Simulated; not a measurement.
# Si2DyAl2, PBE: a self-consistent calculation at fixed positions

Program: an electronic-structure code (development build), plane waves with its own PAW datasets. The cell is strained, with displaced atoms. It was generated, and needn't be a real material.

## Input

Lengths are in Å, energies in eV and positions fractional. Keys for the starting density, mixing and convergence are left out.

```yaml
crystal:
  lattice:
    - [4.203533, 0.001078, 0.005045]
    - [-2.100833, 3.650208, -0.006216]
    - [0.007919, -0.006694, 6.636894]
  atoms:
    - { symbol: Si, position: [0.343786, 0.643477, 0.251591] }
    - { symbol: Si, position: [0.626552, 0.271648, 0.727251] }
    - { symbol: Dy, position: [0.969331, 0.966063, 0.0119] }
    - { symbol: Al, position: [0.322602, 0.648266, 0.645344] }
    - { symbol: Al, position: [0.695211, 0.359445, 0.339685] }
kpoints:
  mp_grid: { grid: [5, 5, 3], shift: [0.5, 0.5, 0.5] }
magnetization:
  spin_polarized: true
scf:
  occupations: { method: fermi_dirac }
hamiltonian:
  pseudopotentials: { kind: paw }
  xc: pbe
basis:
  ecutwfc: 420
```

## Result

- Free energy: -12953.6037 eV per cell, -2590.7207 eV per atom (its zero depends on the PAW datasets)
- Energy extrapolated to zero smearing: -12953.5183 eV per cell
- Valence electrons: 34
- k-points at the start of the run: 38
- Spin: collinear
- Total spin moment of the cell: about 4.6 μB

Electrons near each atom are the smooth valence density's integral over a sphere (radii in Å: Si 1.40, Dy 1.40, Al 1.40). The spheres may overlap, only waves up to 11 Å⁻¹ are summed, and the values aren't ionic charges. The spin moments are the program's own, from other spheres that don't overlap.

| Atom | Electrons | Spin moment, μB |
|---|---|---|
| Si 1 | 3.56 | -0.01 |
| Si 2 | 3.49 | -0.01 |
| Dy 3 | 17.86 | 4.60 |
| Al 4 | 2.17 | 0.00 |
| Al 5 | 2.20 | 0.00 |

Long-wave Fourier components of the smooth valence density, as its integral over the cell times exp(-iG·r), in electrons:

| h k l | d, Å | Re | Im |
|---|---|---|---|
| 0 0 1 | 6.637 | 14.8 | -1.48 |
| 0 1 0 | 3.651 | 11.4 | 2.67 |
| 1 0 0 | 3.644 | 11.0 | 2.57 |
| 1 -1 0 | 3.642 | 11.7 | 0.04 |
| 0 0 2 | 3.318 | 9.98 | -2.47 |
| 0 1 -1 | 3.201 | 11.5 | 3.16 |
| 1 -1 1 | 3.197 | 15.0 | -1.54 |
| 0 1 1 | 3.196 | 15.0 | 2.66 |
| 1 0 1 | 3.196 | 12.4 | 1.23 |
| 1 0 -1 | 3.193 | 14.1 | 3.62 |
| 1 -1 -1 | 3.189 | 12.2 | 1.18 |
| 0 1 -2 | 2.458 | 10.5 | 3.90 |
| 1 -1 2 | 2.457 | 11.0 | -1.81 |
| 1 0 2 | 2.455 | 11.3 | 0.65 |

This state isn't known to be the ground state. An open f shell has many self-consistent states, and a run often ends in a higher one.
